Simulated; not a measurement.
# CuO2Ca2Br2, PBE with spin-orbit coupling: a self-consistent calculation at fixed positions

Program: an electronic-structure code (development build), plane waves with its own PAW datasets. The cell matches entry 2002175 of the Crystallography Open Database, at 1.029 times its volume per atom.

## Input

Lengths are in Å, energies in eV and positions fractional. Keys for the starting density, mixing and convergence are left out.

```yaml
crystal:
  lattice:
    - [0.0, 3.912261, 0.0]
    - [3.912261, 0.0, 0.0]
    - [1.95613, 1.95613, -8.715002]
  atoms:
    - { symbol: Cu, position: [0.0, 0.0, 0.0], spin: 1, spin_axis: [0.21394, 0.21394, -0.95313] }
    - { symbol: O, position: [0.5, 0.0, 0.0] }
    - { symbol: O, position: [0.0, 0.5, 0.0] }
    - { symbol: Ca, position: [0.4097, 0.4097, 0.1806] }
    - { symbol: Ca, position: [0.5903, 0.5903, 0.8194] }
    - { symbol: Br, position: [0.1707, 0.1707, 0.6586] }
    - { symbol: Br, position: [0.8293, 0.8293, 0.3414] }
kpoints:
  mp_grid: { grid: [5, 5, 2], shift: [0.0, 0.0, 0.5] }
magnetization:
  noncollinear: true
  spin_orbit: true
scf:
  occupations: { method: fermi_dirac, width: 0.0311 }
hamiltonian:
  pseudopotentials: { kind: paw_fr }
  xc: pbe
basis:
  ecutwfc: 420
```

## Result

- Free energy: -16969.6388 eV per cell, -2424.2341 eV per atom (its zero depends on the PAW datasets)
- Energy extrapolated to zero smearing: -16969.6369 eV per cell
- Valence electrons: 65
- k-points at the start of the run: 15
- Spin: spinor wavefunctions, with every site's spin moment under 0.01 μB

Electrons near each atom are the smooth valence density's integral over a sphere (radii in Å: Cu 1.40, O 0.95, Ca 1.40, Br 1.40). The spheres may overlap, only waves up to 11 Å⁻¹ are summed, and the values aren't ionic charges.

| Atom | Electrons |
|---|---|
| Cu 1 | 19.09 |
| O 2 | 5.67 |
| O 3 | 5.67 |
| Ca 4 | 8.45 |
| Ca 5 | 8.45 |
| Br 6 | 6.10 |
| Br 7 | 6.10 |

Long-wave Fourier components of the smooth valence density, as its integral over the cell times exp(-iG·r), in electrons:

| h k l | d, Å | Re | Im |
|---|---|---|---|
| 0 0 1 | 8.715 | 30.7 | 0.00 |
| 0 0 2 | 4.357 | 14.1 | 0.00 |
| 0 1 0 | 3.817 | 8.55 | 0.00 |
| 1 0 0 | 3.817 | 8.55 | 0.00 |
| 0 1 1 | 3.817 | 8.55 | 0.00 |
| 1 0 1 | 3.817 | 8.55 | 0.00 |
| 0 1 -1 | 3.245 | 9.80 | 0.00 |
| 1 0 -1 | 3.245 | 9.80 | 0.00 |
| 0 1 2 | 3.245 | 9.80 | 0.00 |
| 1 0 2 | 3.245 | 9.80 | 0.00 |
| 0 0 3 | 2.905 | 17.7 | 0.00 |
| 1 -1 0 | 2.766 | 20.7 | 0.00 |
| 1 1 1 | 2.766 | 20.7 | 0.00 |
| 1 1 0 | 2.637 | 7.34 | 0.00 |

This state isn't known to be the ground state.
